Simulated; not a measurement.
# BaF8B2, r2SCAN: a self-consistent calculation at fixed positions

Program: an electronic-structure code (development build), plane waves with its own PAW datasets. The cell is strained, with displaced atoms. It was generated, and needn't be a real material.

## Input

Lengths are in Å, energies in eV and positions fractional. Keys for the starting density, mixing and convergence are left out.

```yaml
crystal:
  lattice:
    - [-0.001425, 5.055134, 0.002518]
    - [6.402927, -2.529346, -0.005097]
    - [1.816923, -0.002724, -4.502415]
  atoms:
    - { symbol: Ba, position: [0.989438, 0.008178, 0.998109] }
    - { symbol: F, position: [0.63215, 0.209884, 0.059903] }
    - { symbol: F, position: [0.370569, 0.783712, 0.931028] }
    - { symbol: F, position: [0.774768, 0.543302, 0.16744] }
    - { symbol: F, position: [0.239727, 0.471504, 0.852198] }
    - { symbol: F, position: [0.400033, 0.235095, 0.466665] }
    - { symbol: F, position: [0.145586, 0.760167, 0.558653] }
    - { symbol: F, position: [0.614757, 0.774951, 0.526168] }
    - { symbol: F, position: [0.831319, 0.225381, 0.483635] }
    - { symbol: B, position: [0.65283, 0.302793, 0.276465] }
    - { symbol: B, position: [0.328157, 0.686218, 0.699612] }
kpoints:
  mp_grid: { grid: [4, 3, 4], shift: [0.0, 0.0, 0.5] }
magnetization:
  spin_polarized: false
scf:
  occupations: { method: cold, width: 0.0608 }
  lower_state_search: "off"
hamiltonian:
  pseudopotentials: { kind: paw }
  xc: r2scan
basis:
  ecutwfc: 500
```

## Result

- Free energy: -12770.0452 eV per cell, -1160.9132 eV per atom (its zero depends on the PAW datasets)
- Energy extrapolated to zero smearing: -12770.0452 eV per cell
- Valence electrons: 72
- k-points at the start of the run: 24
- Spin: not polarised

Electrons near each atom are the smooth valence density's integral over a sphere (radii in Å: Ba 1.40, F 0.96, B 1.15). The spheres may overlap, only waves up to 11 Å⁻¹ are summed, and the values aren't ionic charges.

| Atom | Electrons |
|---|---|
| Ba 1 | 7.25 |
| F 2 | 6.86 |
| F 3 | 6.84 |
| F 4 | 6.84 |
| F 5 | 6.94 |
| F 6 | 6.86 |
| F 7 | 6.94 |
| F 8 | 6.82 |
| F 9 | 6.85 |
| B 10 | 5.75 |
| B 11 | 6.60 |

Long-wave Fourier components of the smooth valence density, as its integral over the cell times exp(-iG·r), in electrons:

| h k l | d, Å | Re | Im |
|---|---|---|---|
| 0 1 0 | 5.936 | -1.33 | 0.34 |
| 1 -1 0 | 4.651 | -9.11 | 0.65 |
| 1 0 0 | 4.651 | -6.25 | 1.29 |
| 0 0 1 | 4.501 | -1.22 | 1.28 |
| 0 1 1 | 4.486 | -11.8 | 0.37 |
| 1 -1 -1 | 3.504 | 12.9 | 2.73 |
| 1 0 1 | 3.500 | 16.9 | -0.56 |
| 1 -2 0 | 3.116 | 7.23 | 0.65 |
| 1 1 0 | 3.116 | 10.2 | 2.40 |
| 0 1 -1 | 3.075 | 6.36 | -0.22 |
| 0 2 1 | 3.060 | 15.7 | -1.90 |
| 1 0 -1 | 3.022 | -14.7 | -1.90 |
| 1 -1 1 | 3.019 | -14.8 | -0.30 |
| 1 -2 -1 | 3.013 | -1.37 | 0.00 |

This state isn't known to be the ground state.
